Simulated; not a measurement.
# Yb2N2, PBE +U: a self-consistent calculation at fixed positions

Program: an electronic-structure code (development build), plane waves with its own PAW datasets. The cell is a known structure type with other elements put in, at an estimated volume. It was generated, and needn't be a real material.

## Input

Lengths are in Å, energies in eV and positions fractional. Keys for the starting density, mixing and convergence are left out.

```yaml
crystal:
  lattice:
    - [4.73968255, 2.36984127, 2.36984127]
    - [2.36984127, 4.73968255, 2.36984127]
    - [2.36984127, 2.36984127, 4.73968255]
  symmetry: { detect: false, time_reversal: true }
  atoms:
    - { symbol: Yb, position: [0.0, 0.0, 0.0], spin: 1.0 }
    - { symbol: Yb, position: [0.5, 0.5, 0.5], spin: -1.0 }
    - { symbol: "N", position: [0.25, 0.25, 0.25] }
    - { symbol: "N", position: [0.75, 0.75, 0.75] }
kpoints:
  mp_grid: { grid: [6, 6, 6], shift: [0.0, 0.0, 0.0] }
magnetization:
  spin_polarized: true
scf:
  occupations: { method: fermi_dirac }
hamiltonian:
  pseudopotentials: { kind: paw }
  xc: pbe
  hubbard:
    projectors: all-electron-ortho-atomic
    sites: [{ species: Yb, l: f, u_eff: 4.65 }]
basis:
  ecutwfc: 420
```

## Result

- Free energy: -28361.3560 eV per cell, -7090.3390 eV per atom (its zero depends on the PAW datasets)
- Energy extrapolated to zero smearing: -28361.3462 eV per cell
- Valence electrons: 58
- k-points at the start of the run: 112
- Spin: collinear
- Total spin moment of the cell: about 0.0 μB

Electrons near each atom are the smooth valence density's integral over a sphere (radii in Å: Yb 1.40, N 1.02). The spheres may overlap, only waves up to 11 Å⁻¹ are summed, and the values aren't ionic charges. The spin moments are the program's own, from other spheres that don't overlap.

| Atom | Electrons | Spin moment, μB |
|---|---|---|
| Yb 1 | 22.20 | 0.93 |
| Yb 2 | 22.20 | -0.93 |
| N 3 | 4.90 | 0.00 |
| N 4 | 4.90 | 0.00 |

Long-wave Fourier components of the smooth valence density, as its integral over the cell times exp(-iG·r), in electrons:

| h k l | d, Å | Re | Im |
|---|---|---|---|
| 0 1 1 | 2.736 | 24.3 | 0.00 |
| 1 1 0 | 2.736 | 24.3 | 0.00 |
| 1 0 1 | 2.736 | 24.3 | 0.00 |
| 2 2 2 | 2.736 | 24.3 | 0.00 |
| 1 2 1 | 2.370 | 33.1 | 0.00 |
| 1 1 2 | 2.370 | 33.1 | 0.00 |
| 2 1 1 | 2.370 | 33.1 | 0.00 |
| 0 1 -1 | 1.676 | 21.5 | 0.00 |
| 1 -1 0 | 1.676 | 21.5 | 0.00 |
| 1 0 -1 | 1.676 | 21.5 | 0.00 |
| 2 3 3 | 1.676 | 21.5 | 0.00 |
| 3 2 3 | 1.676 | 21.4 | 0.00 |
| 3 3 2 | 1.676 | 21.5 | 0.00 |
| 1 1 -1 | 1.446 | -0.04 | 0.00 |

This state isn't known to be the ground state.
